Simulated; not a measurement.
# KCl3Ru, a composed functional: a self-consistent calculation at fixed positions

Program: an electronic-structure code (development build), plane waves with its own PAW datasets. The cell is a known structure type with other elements put in, at an estimated volume. It was generated, and needn't be a real material.

## Input

Lengths are in Å, energies in eV and positions fractional. Keys for the starting density, mixing and convergence are left out.

```yaml
crystal:
  lattice:
    - [4.789843, 0.0, 0.0]
    - [0.0, 4.789843, 0.0]
    - [0.0, 0.0, 4.789843]
  atoms:
    - { symbol: K, position: [0.0, 0.0, 0.0] }
    - { symbol: Cl, position: [0.0, 0.5, 0.5] }
    - { symbol: Cl, position: [0.5, 0.0, 0.5] }
    - { symbol: Cl, position: [0.5, 0.5, 0.0] }
    - { symbol: Ru, position: [0.5, 0.5, 0.5] }
kpoints:
  mp_grid: { grid: [4, 4, 4], shift: [0.0, 0.0, 0.0] }
magnetization:
  spin_polarized: false
scf:
  occupations: { method: gaussian, width: 0.0533 }
  lower_state_search: "off"
hamiltonian:
  pseudopotentials: { kind: paw }
  xc: { exchange: { rpw86: 0.77, slater: 0.23 }, correlation: pbe }
basis:
  ecutwfc: 420
```

## Result

- Free energy: -10651.3644 eV per cell, -2130.2729 eV per atom (its zero depends on the PAW datasets)
- Energy extrapolated to zero smearing: -10651.3529 eV per cell
- Valence electrons: 46
- k-points at the start of the run: 10
- Spin: not polarised

Electrons near each atom are the smooth valence density's integral over a sphere (radii in Å: K 1.40, Cl 1.28, Ru 1.40). The spheres may overlap, only waves up to 11 Å⁻¹ are summed, and the values aren't ionic charges.

| Atom | Electrons |
|---|---|
| K 1 | 7.81 |
| Cl 2 | 6.32 |
| Cl 3 | 6.32 |
| Cl 4 | 6.32 |
| Ru 5 | 15.15 |

Long-wave Fourier components of the smooth valence density, as its integral over the cell times exp(-iG·r), in electrons:

| h k l | d, Å | Re | Im |
|---|---|---|---|
| 0 0 1 | 4.790 | -11.4 | 0.00 |
| 0 1 0 | 4.790 | -11.4 | 0.00 |
| 1 0 0 | 4.790 | -11.4 | 0.00 |
| 0 1 1 | 3.387 | 12.0 | 0.00 |
| 0 1 -1 | 3.387 | 12.0 | 0.00 |
| 1 0 1 | 3.387 | 12.0 | 0.00 |
| 1 0 -1 | 3.387 | 12.0 | 0.00 |
| 1 1 0 | 3.387 | 12.0 | 0.00 |
| 1 -1 0 | 3.387 | 12.0 | 0.00 |
| 1 1 1 | 2.765 | 4.98 | 0.00 |
| 1 1 -1 | 2.765 | 4.98 | 0.00 |
| 1 -1 1 | 2.765 | 4.98 | 0.00 |
| 1 -1 -1 | 2.765 | 4.98 | 0.00 |
| 0 0 2 | 2.395 | 18.4 | 0.00 |

This state isn't known to be the ground state.
